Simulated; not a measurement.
# Ce8N8, r2SCAN: a self-consistent calculation at fixed positions

Program: an electronic-structure code (development build), plane waves with its own PAW datasets. The cell is a slab in vacuum. It was generated, and needn't be a real material.

## Input

Lengths are in Å, energies in eV and positions fractional. Keys for the starting density, mixing and convergence are left out.

```yaml
crystal:
  lattice:
    - [3.5906, 0.0, 0.0]
    - [1.813713, 3.025644, 0.0]
    - [0.0, 0.0, 38.65861013]
  atoms:
    - { symbol: Ce, position: [0.247591, 0.241831, 0.25584177] }
    - { symbol: Ce, position: [0.577323, 0.571131, 0.3324007] }
    - { symbol: Ce, position: [0.906732, 0.89237, 0.40738173] }
    - { symbol: Ce, position: [0.24496, 0.203055, 0.4803204] }
    - { symbol: Ce, position: [0.56865, 0.528597, 0.55667397] }
    - { symbol: Ce, position: [0.884619, 0.877758, 0.63163494] }
    - { symbol: Ce, position: [0.236814, 0.172064, 0.70722163] }
    - { symbol: Ce, position: [0.582993, 0.49096, 0.7801266] }
    - { symbol: "N", position: [0.587861, 0.589217, 0.2198734] }
    - { symbol: "N", position: [0.921257, 0.905051, 0.29416295] }
    - { symbol: "N", position: [0.255946, 0.212837, 0.36850785] }
    - { symbol: "N", position: [0.573714, 0.547895, 0.44489912] }
    - { symbol: "N", position: [0.917238, 0.865326, 0.51727305] }
    - { symbol: "N", position: [0.237989, 0.182556, 0.59296482] }
    - { symbol: "N", position: [0.578962, 0.520166, 0.66746213] }
    - { symbol: "N", position: [0.912864, 0.833268, 0.74448071] }
kpoints:
  mp_grid: { grid: [6, 6, 1], shift: [0.5, 0.5, 0.0] }
magnetization:
  spin_polarized: false
scf:
  occupations: { method: cold, width: 0.0469 }
  lower_state_search: standard
hamiltonian:
  pseudopotentials: { kind: paw }
  xc: r2scan
efield:
  axis: 3
  dipole_correction: true
basis:
  ecutwfc: 500
```

## Result

- Free energy: -55817.6617 eV per cell, -3488.6039 eV per atom (its zero depends on the PAW datasets)
- Energy extrapolated to zero smearing: -55817.6618 eV per cell
- Valence electrons: 136
- k-points at the start of the run: 18
- Spin: not polarised

Electrons near each atom are the smooth valence density's integral over a sphere (radii in Å: Ce 1.40, N 1.02). The spheres may overlap, only waves up to 11 Å⁻¹ are summed, and the values aren't ionic charges.

| Atom | Electrons |
|---|---|
| Ce 1 | 9.38 |
| Ce 2 | 9.44 |
| Ce 3 | 9.45 |
| Ce 4 | 9.48 |
| Ce 5 | 9.44 |
| Ce 6 | 9.45 |
| Ce 7 | 9.45 |
| Ce 8 | 9.46 |
| N 9 | 4.51 |
| N 10 | 4.85 |
| N 11 | 4.86 |
| N 12 | 4.89 |
| N 13 | 4.84 |
| N 14 | 4.86 |
| N 15 | 4.86 |
| N 16 | 4.87 |

Long-wave Fourier components of the smooth valence density, as its integral over the cell times exp(-iG·r), in electrons:

| h k l | d, Å | Re | Im |
|---|---|---|---|
| 0 0 1 | 38.659 | -68.5 | 3.39 |
| 0 0 2 | 19.329 | -20.7 | 2.11 |
| 0 0 3 | 12.886 | 13.5 | -2.73 |
| 0 0 4 | 9.665 | 16.7 | -2.38 |
| 0 0 5 | 7.732 | 0.24 | -0.01 |
| 0 0 6 | 6.443 | -11.2 | 3.49 |
| 0 0 7 | 5.523 | -5.60 | 0.21 |
| 0 0 8 | 4.832 | 5.55 | -0.77 |
| 0 0 9 | 4.295 | 7.36 | -3.07 |
| 0 0 10 | 3.866 | -2.32 | 0.50 |
| 0 0 11 | 3.514 | -4.63 | 2.83 |
| 0 0 12 | 3.222 | -1.30 | 2.94 |
| 1 1 0 | 3.096 | 2.23 | -3.67 |
| 1 1 1 | 3.086 | -1.66 | 2.81 |

This state isn't known to be the ground state.
